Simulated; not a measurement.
# P2Ag2Nd, r2SCAN: a self-consistent calculation at fixed positions

Program: an electronic-structure code (development build), plane waves with its own PAW datasets. The cell is a known structure type with other elements put in, at an estimated volume. It was generated, and needn't be a real material.

## Input

Lengths are in Å, energies in eV and positions fractional. Keys for the starting density, mixing and convergence are left out.

```yaml
crystal:
  lattice:
    - [0.0, 4.306193, 0.0]
    - [4.306193, 0.0, 0.0]
    - [2.153097, 2.153097, -5.46453]
  atoms:
    - { symbol: P, position: [0.378, 0.378, 0.244] }
    - { symbol: P, position: [0.622, 0.622, 0.756] }
    - { symbol: Ag, position: [0.75, 0.25, 0.5] }
    - { symbol: Ag, position: [0.25, 0.75, 0.5] }
    - { symbol: Nd, position: [0.0, 0.0, 0.0] }
kpoints:
  mp_grid: { grid: [5, 5, 4], shift: [0.5, 0.5, 0.5] }
magnetization:
  spin_polarized: false
scf:
  occupations: { method: fermi_dirac }
  lower_state_search: standard
hamiltonian:
  pseudopotentials: { kind: paw }
  xc: r2scan
basis:
  ecutwfc: 500
```

## Result

- Free energy: -24070.9849 eV per cell, -4814.1970 eV per atom (its zero depends on the PAW datasets)
- Energy extrapolated to zero smearing: -24070.7927 eV per cell
- Valence electrons: 62
- k-points at the start of the run: 30
- Spin: not polarised

Electrons near each atom are the smooth valence density's integral over a sphere (radii in Å: P 1.39, Ag 1.40, Nd 1.40). The spheres may overlap, only waves up to 11 Å⁻¹ are summed, and the values aren't ionic charges.

| Atom | Electrons |
|---|---|
| P 1 | 4.53 |
| P 2 | 4.53 |
| Ag 3 | 18.23 |
| Ag 4 | 18.23 |
| Nd 5 | 11.42 |

Long-wave Fourier components of the smooth valence density, as its integral over the cell times exp(-iG·r), in electrons:

| h k l | d, Å | Re | Im |
|---|---|---|---|
| 0 0 1 | 5.465 | -22.2 | 0.00 |
| 0 1 0 | 4.006 | 4.61 | 0.00 |
| 0 1 1 | 4.006 | 4.60 | 0.00 |
| 1 0 0 | 4.006 | 4.61 | 0.00 |
| 1 0 1 | 4.006 | 4.60 | 0.00 |
| 1 1 1 | 3.045 | -15.3 | 0.00 |
| 1 -1 0 | 3.045 | -15.3 | 0.00 |
| 0 1 2 | 2.781 | 7.88 | 0.00 |
| 0 1 -1 | 2.781 | 7.89 | 0.00 |
| 1 0 2 | 2.781 | 7.88 | 0.00 |
| 1 0 -1 | 2.781 | 7.89 | 0.00 |
| 0 0 2 | 2.732 | 26.3 | 0.00 |
| 1 1 2 | 2.660 | 28.6 | 0.00 |
| 1 -1 1 | 2.660 | 28.6 | 0.00 |

This state isn't known to be the ground state.
